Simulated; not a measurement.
# Sn2S2Ni3, r2SCAN +U: a self-consistent calculation at fixed positions

Program: an electronic-structure code (development build), plane waves with its own PAW datasets. The cell is strained, with displaced atoms. It was generated, and needn't be a real material.

## Input

Lengths are in Å, energies in eV and positions fractional. Keys for the starting density, mixing and convergence are left out.

```yaml
crystal:
  lattice:
    - [2.732999, 1.532842, 4.282372]
    - [-2.735232, 1.528438, 4.285338]
    - [-0.00493, -3.197561, 4.332724]
  atoms:
    - { symbol: Sn, position: [0.49764, 0.489767, 0.515394] }
    - { symbol: S, position: [0.218653, 0.217455, 0.221361] }
    - { symbol: S, position: [0.780808, 0.795058, 0.766798] }
    - { symbol: Ni, position: [0.502552, 0.51569, 0.996106], spin: 2.0 }
    - { symbol: Ni, position: [0.023503, 0.505946, 0.495742], spin: -2.0 }
    - { symbol: Ni, position: [0.497961, 0.001013, 0.513629], spin: 2.0 }
    - { symbol: Sn, position: [0.009287, 0.991754, 0.004776] }
kpoints:
  mp_grid: { grid: [4, 4, 4], shift: [0.5, 0.0, 0.0] }
magnetization:
  spin_polarized: true
scf:
  occupations: { method: fermi_dirac }
hamiltonian:
  pseudopotentials: { kind: paw }
  xc: r2scan
  hubbard:
    projectors: all-electron-ortho-atomic
    sites: [{ species: Ni, l: d, u_eff: 4.51 }]
basis:
  ecutwfc: 500
```

## Result

- Free energy: -31421.5891 eV per cell, -4488.7984 eV per atom (its zero depends on the PAW datasets)
- Energy extrapolated to zero smearing: -31421.5612 eV per cell
- Valence electrons: 94
- k-points at the start of the run: 32
- Spin: collinear
- Total spin moment of the cell: about 0.3 μB

Electrons near each atom are the smooth valence density's integral over a sphere (radii in Å: Sn 1.40, S 1.32, Ni 1.38). The spheres may overlap, only waves up to 11 Å⁻¹ are summed, and the values aren't ionic charges. The spin moments are the program's own, from other spheres that don't overlap.

| Atom | Electrons | Spin moment, μB |
|---|---|---|
| Sn 1 | 12.23 | 0.01 |
| S 2 | 5.56 | -0.01 |
| S 3 | 5.76 | -0.01 |
| Ni 4 | 18.15 | 0.46 |
| Ni 5 | 18.16 | -0.45 |
| Ni 6 | 18.24 | 0.40 |
| Sn 7 | 12.22 | 0.00 |

Long-wave Fourier components of the smooth valence density, as the integral over the cell of the density times exp(-iG·r), in electrons:

| h k l | d, Å | Re | Im |
|---|---|---|---|
| 0 0 1 | 4.469 | -14.5 | 2.05 |
| 1 0 0 | 4.430 | -14.3 | -3.04 |
| 0 1 0 | 4.427 | -13.6 | 1.83 |
| 1 1 1 | 4.299 | 42.1 | -5.31 |
| 0 1 1 | 3.839 | -2.25 | 2.26 |
| 1 0 1 | 3.832 | -2.48 | -1.31 |
| 1 1 0 | 3.775 | -2.08 | 1.88 |
| 1 -1 0 | 2.734 | 6.17 | 1.29 |
| 1 0 -1 | 2.732 | 6.30 | 4.58 |
| 0 1 -1 | 2.729 | 6.13 | 1.20 |
| 1 1 2 | 2.690 | 5.07 | 1.83 |
| 1 2 1 | 2.653 | 4.81 | 4.19 |
| 2 1 1 | 2.651 | 3.97 | -2.37 |
| 1 -1 -1 | 2.334 | 35.8 | -0.52 |

This state isn't known to be the ground state.
